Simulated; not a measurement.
# Ag2Si4, a composed functional: a self-consistent calculation at fixed positions

Program: an electronic-structure code (development build), plane waves with its own PAW datasets. The cell is a slab in vacuum. It was generated, and needn't be a real material.

## Input

Lengths are in Å, energies in eV and positions fractional. Keys for the starting density, mixing and convergence are left out.

```yaml
crystal:
  lattice:
    - [3.643359, 0.0, 0.0]
    - [1.592213, -5.009749, 0.0]
    - [0.0, 0.0, 17.537332]
  atoms:
    - { symbol: Ag, position: [0.175176, 0.16864, 0.078727] }
    - { symbol: Ag, position: [0.479697, 0.508579, 0.202756] }
    - { symbol: Si, position: [0.471849, 0.624669, 0.049494] }
    - { symbol: Si, position: [0.764563, 0.957874, 0.188942] }
    - { symbol: Si, position: [0.887668, 0.704928, 0.084471] }
    - { symbol: Si, position: [0.221379, 0.035466, 0.232937] }
kpoints:
  mp_grid: { grid: [5, 4, 1], shift: [0.0, 0.5, 0.0] }
magnetization:
  spin_polarized: false
scf:
  occupations: { method: fermi_dirac }
  lower_state_search: "off"
hamiltonian:
  pseudopotentials: { kind: paw }
  xc: { exchange: rpw86, correlation: lda }
basis:
  ecutwfc: 420
```

## Result

- Free energy: -18019.2534 eV per cell, -3003.2089 eV per atom (its zero depends on the PAW datasets)
- Energy extrapolated to zero smearing: -18019.1941 eV per cell
- Valence electrons: 54
- k-points at the start of the run: 10
- Spin: not polarised

Electrons near each atom are the smooth valence density's integral over a sphere (radii in Å: Ag 1.40, Si 1.40). The spheres may overlap, only waves up to 11 Å⁻¹ are summed, and the values aren't ionic charges.

| Atom | Electrons |
|---|---|
| Ag 1 | 18.07 |
| Ag 2 | 18.07 |
| Si 3 | 4.07 |
| Si 4 | 4.21 |
| Si 5 | 4.35 |
| Si 6 | 3.92 |

Long-wave Fourier components of the smooth valence density, as its integral over the cell times exp(-iG·r), in electrons:

| h k l | d, Å | Re | Im |
|---|---|---|---|
| 0 0 1 | 17.537 | 30.8 | -37.3 |
| 0 0 2 | 8.769 | -6.38 | -33.2 |
| 0 0 3 | 5.846 | -13.5 | -7.48 |
| 0 1 0 | 5.010 | -5.80 | -8.86 |
| 0 1 1 | 4.817 | -2.92 | -0.28 |
| 0 1 -1 | 4.817 | 5.07 | -15.9 |
| 0 0 4 | 4.384 | 1.22 | -0.70 |
| 0 1 2 | 4.350 | 4.00 | -3.88 |
| 0 1 -2 | 4.350 | 19.2 | -7.47 |
| 0 1 3 | 3.804 | -1.16 | -13.5 |
| 0 1 -3 | 3.804 | 18.9 | 10.8 |
| 0 0 5 | 3.507 | 3.84 | -13.0 |
| 1 0 0 | 3.472 | -7.43 | -13.3 |
| 1 0 1 | 3.406 | -6.07 | -0.68 |

This state isn't known to be the ground state.
